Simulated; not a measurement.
# Hg2In4S8, PBE: a self-consistent calculation at fixed positions

Program: an electronic-structure code (development build), plane waves with its own PAW datasets. The cell is a slab in vacuum. It was generated, and needn't be a real material.

## Input

Lengths are in Å, energies in eV and positions fractional. Keys for the starting density, mixing and convergence are left out.

```yaml
crystal:
  lattice:
    - [7.658995, 0.0, 0.0]
    - [3.771882, 6.694686, 0.0]
    - [0.0, 0.0, 15.382286]
  atoms:
    - { symbol: Hg, position: [0.167343, 0.178785, 0.200422] }
    - { symbol: Hg, position: [0.502071, 0.472833, 0.294572] }
    - { symbol: In, position: [0.673525, 0.653134, 0.037247] }
    - { symbol: In, position: [0.630492, 0.183095, 0.04039] }
    - { symbol: In, position: [0.172458, 0.657513, 0.04855] }
    - { symbol: In, position: [0.833705, 0.834955, 0.248347] }
    - { symbol: S, position: [0.705369, 0.67425, 0.366075] }
    - { symbol: S, position: [0.962882, 0.536845, 0.131465] }
    - { symbol: S, position: [0.137962, 0.660529, 0.351481] }
    - { symbol: S, position: [0.16727, 0.164079, 0.37023] }
    - { symbol: S, position: [0.692569, 0.096427, 0.354289] }
    - { symbol: S, position: [0.964029, 0.969375, 0.130328] }
    - { symbol: S, position: [0.504819, 0.480072, 0.129087] }
    - { symbol: S, position: [0.547892, 0.962178, 0.13979] }
kpoints:
  mp_grid: { grid: [3, 3, 1], shift: [0.5, 0.5, 0.0] }
magnetization:
  spin_polarized: false
scf:
  occupations: { method: fermi_dirac }
  lower_state_search: "off"
hamiltonian:
  pseudopotentials: { kind: paw }
  xc: pbe
basis:
  ecutwfc: 420
```

## Result

- Free energy: -57230.8838 eV per cell, -4087.9203 eV per atom (its zero depends on the PAW datasets)
- Energy extrapolated to zero smearing: -57230.6063 eV per cell
- Valence electrons: 140
- k-points at the start of the run: 5
- Spin: not polarised

Electrons near each atom are the smooth valence density's integral over a sphere (radii in Å: Hg 1.40, In 1.40, S 1.32). The spheres may overlap, only waves up to 11 Å⁻¹ are summed, and the values aren't ionic charges.

| Atom | Electrons |
|---|---|
| Hg 1 | 18.44 |
| Hg 2 | 18.47 |
| In 3 | 11.44 |
| In 4 | 11.44 |
| In 5 | 11.43 |
| In 6 | 11.57 |
| S 7 | 4.92 |
| S 8 | 5.37 |
| S 9 | 5.02 |
| S 10 | 4.83 |
| S 11 | 5.07 |
| S 12 | 5.33 |
| S 13 | 5.38 |
| S 14 | 5.32 |

Long-wave Fourier components of the smooth valence density, as its integral over the cell times exp(-iG·r), in electrons:

| h k l | d, Å | Re | Im |
|---|---|---|---|
| 0 0 1 | 15.382 | 37.8 | -95.1 |
| 0 0 2 | 7.691 | -17.8 | -19.2 |
| 0 1 0 | 6.695 | -10.4 | 3.25 |
| 1 0 0 | 6.673 | -8.42 | 8.14 |
| 1 1 0 | 6.623 | 2.65 | 12.9 |
| 0 1 1 | 6.138 | -4.59 | 9.32 |
| 0 1 -1 | 6.138 | 1.04 | 0.40 |
| 1 0 1 | 6.122 | -0.76 | 7.93 |
| 1 0 -1 | 6.122 | -1.82 | 2.48 |
| 1 1 1 | 6.083 | 4.37 | 5.40 |
| 1 1 -1 | 6.083 | -6.90 | 6.16 |
| 0 0 3 | 5.127 | 21.4 | -10.3 |
| 0 1 2 | 5.050 | -5.91 | 3.60 |
| 0 1 -2 | 5.050 | -2.38 | 18.7 |

This state isn't known to be the ground state.
